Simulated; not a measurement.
# P2Br7Cu2, r2SCAN: a self-consistent calculation at fixed positions

Program: an electronic-structure code (development build), plane waves with its own PAW datasets. The cell is a known structure type with other elements put in, then strained and with its atoms displaced. It was generated, and needn't be a real material.

## Input

Lengths are in Å, energies in eV and positions fractional. Keys for the starting density, mixing and convergence are left out.

```yaml
crystal:
  lattice:
    - [4.629055, 5.569437, 0.001297]
    - [4.564154, -5.514857, 0.033977]
    - [1.968526, 0.029253, -5.850645]
  atoms:
    - { symbol: P, position: [0.207509, 0.201721, 0.092323] }
    - { symbol: P, position: [0.805175, 0.799992, 0.905924] }
    - { symbol: Br, position: [0.999613, 0.995796, 0.997325] }
    - { symbol: Br, position: [0.36228, 0.050787, 0.265217] }
    - { symbol: Br, position: [0.947421, 0.645264, 0.732704] }
    - { symbol: Br, position: [0.643963, 0.947912, 0.736997] }
    - { symbol: Br, position: [0.053744, 0.361464, 0.26135] }
    - { symbol: Br, position: [0.378408, 0.377965, 0.7745] }
    - { symbol: Br, position: [0.617953, 0.614992, 0.226322] }
    - { symbol: Cu, position: [0.319126, 0.697388, 0.492156] }
    - { symbol: Cu, position: [0.689324, 0.312901, 0.499496] }
kpoints:
  mp_grid: { grid: [3, 3, 3], shift: [0.0, 0.5, 0.5] }
magnetization:
  spin_polarized: false
scf:
  occupations: { method: fermi_dirac }
  lower_state_search: "off"
hamiltonian:
  pseudopotentials: { kind: paw }
  xc: r2scan
basis:
  ecutwfc: 500
```

## Result

- Free energy: -34322.8825 eV per cell, -3120.2620 eV per atom (its zero depends on the PAW datasets)
- Energy extrapolated to zero smearing: -34322.8222 eV per cell
- Valence electrons: 97
- k-points at the start of the run: 14
- Spin: not polarised

Electrons near each atom are the smooth valence density's integral over a sphere (radii in Å: P 1.39, Br 1.40, Cu 1.40). The spheres may overlap, only waves up to 11 Å⁻¹ are summed, and the values aren't ionic charges.

| Atom | Electrons |
|---|---|
| P 1 | 5.92 |
| P 2 | 6.08 |
| Br 3 | 6.66 |
| Br 4 | 6.39 |
| Br 5 | 6.42 |
| Br 6 | 6.36 |
| Br 7 | 6.37 |
| Br 8 | 6.32 |
| Br 9 | 6.29 |
| Cu 10 | 18.22 |
| Cu 11 | 18.20 |

Long-wave Fourier components of the smooth valence density, as its integral over the cell times exp(-iG·r), in electrons:

| h k l | d, Å | Re | Im |
|---|---|---|---|
| 1 0 0 | 6.886 | -10.9 | 0.29 |
| 0 1 0 | 6.824 | -9.32 | 0.55 |
| 0 0 1 | 5.858 | -23.7 | -0.85 |
| 1 -1 0 | 5.542 | -9.09 | -0.58 |
| 1 0 1 | 5.150 | 10.4 | 0.33 |
| 0 1 1 | 5.099 | 10.4 | 0.30 |
| 1 1 0 | 4.362 | 18.2 | -1.29 |
| 1 1 1 | 4.188 | -50.5 | 1.36 |
| 1 -1 1 | 4.038 | 34.3 | 1.11 |
| 1 -1 -1 | 4.014 | 33.3 | -0.96 |
| 1 0 -1 | 3.992 | 24.2 | -1.18 |
| 0 1 -1 | 3.992 | 21.5 | -1.08 |
| 2 0 0 | 3.443 | -16.8 | 1.44 |
| 2 -1 0 | 3.413 | 24.6 | -0.60 |

This state isn't known to be the ground state.
